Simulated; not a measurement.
# O2Ho2Se, PBE +U with spin-orbit coupling: a self-consistent calculation at fixed positions

Program: an electronic-structure code (development build), plane waves with its own PAW datasets. The cell matches entry 2310836 of the Crystallography Open Database, at 1.020 times its volume per atom.

## Input

Lengths are in Å, energies in eV and positions fractional. Keys for the starting density, mixing and convergence are left out.

```yaml
crystal:
  lattice:
    - [3.83258789, 0.0, 0.0]
    - [-1.91629394, 3.31911977, 0.0]
    - [0.0, 0.0, 6.81147613]
  atoms:
    - { symbol: O, position: [0.3333, 0.6667, 0.62] }
    - { symbol: O, position: [0.6667, 0.3333, 0.38] }
    - { symbol: Ho, position: [0.3333, 0.6667, 0.29], spin: 4, spin_axis: [1.0, 0.0, 0.0] }
    - { symbol: Ho, position: [0.6667, 0.3333, 0.71], spin: 4, spin_axis: [1.0, 0.0, 0.0] }
    - { symbol: Se, position: [0.0, 0.0, 0.0] }
kpoints:
  mp_grid: { grid: [5, 5, 3], shift: [0.0, 0.0, 0.0] }
magnetization:
  noncollinear: true
  spin_orbit: true
scf:
  occupations: { method: fermi_dirac }
hamiltonian:
  pseudopotentials: { kind: paw_fr }
  xc: pbe
  hubbard:
    projectors: all-electron-ortho-atomic
    sites: [{ species: Ho, l: f, u_eff: 2.61 }]
basis:
  ecutwfc: 420
```

## Result

- Free energy: -29278.1193 eV per cell, -5855.6239 eV per atom (its zero depends on the PAW datasets)
- Energy extrapolated to zero smearing: -29278.1172 eV per cell
- Valence electrons: 70
- k-points at the start of the run: 75 (the crystal's symmetry wasn't imposed)
- Spin: spinor wavefunctions
- Total spin moment of the cell: about (0.0, 0.0, 0.0) μB

Electrons near each atom are the smooth valence density's integral over a sphere (radii in Å: O 0.95, Ho 1.40, Se 1.40). The spheres may overlap, only waves up to 11 Å⁻¹ are summed, and the values aren't ionic charges. The spin moments are the program's own, under a smooth weight round each atom that overlaps its neighbours', so an atom can show some of a neighbour's spin and they needn't add up to the total.

| Atom | Electrons | Spin moment (x, y, z), μB |
|---|---|---|
| O 1 | 5.72 | 0.00, 0.00, -0.04 |
| O 2 | 5.72 | 0.00, 0.00, 0.04 |
| Ho 3 | 18.88 | -0.05, 0.04, 3.60 |
| Ho 4 | 18.88 | 0.01, -0.04, -3.60 |
| Se 5 | 15.21 | 0.00, 0.00, 0.00 |

Eigenvalues of the Hubbard occupation matrices (spin and orbital together):

- Ho 3 4f: 0.02 0.02 0.02 0.04 0.99 1.00 1.00 1.00 1.00 1.00 1.00 1.00 1.00 1.00
- Ho 4 4f: 0.02 0.02 0.02 0.04 0.99 1.00 1.00 1.00 1.00 1.00 1.00 1.00 1.00 1.00

Long-wave Fourier components of the smooth valence density, as its integral over the cell times exp(-iG·r), in electrons:

| h k l | d, Å | Re | Im |
|---|---|---|---|
| 0 0 1 | 6.811 | -2.89 | 0.00 |
| 0 0 2 | 3.406 | -13.0 | 0.00 |
| 0 1 0 | 3.319 | -7.57 | 0.00 |
| 1 0 0 | 3.319 | -7.57 | 0.00 |
| 1 -1 0 | 3.319 | -7.60 | 0.00 |
| 0 1 1 | 2.984 | 34.6 | 0.00 |
| 0 1 -1 | 2.984 | 0.56 | 0.00 |
| 1 0 1 | 2.984 | 0.56 | 0.00 |
| 1 0 -1 | 2.984 | 34.6 | 0.00 |
| 1 -1 1 | 2.984 | 34.6 | 0.00 |
| 1 -1 -1 | 2.984 | 0.58 | 0.00 |
| 0 1 2 | 2.377 | 15.8 | 0.00 |
| 0 1 -2 | 2.377 | 21.5 | 0.00 |
| 1 0 2 | 2.377 | 21.5 | 0.00 |

This state isn't known to be the ground state. An open f shell has many self-consistent states, and a run often ends in a higher one.
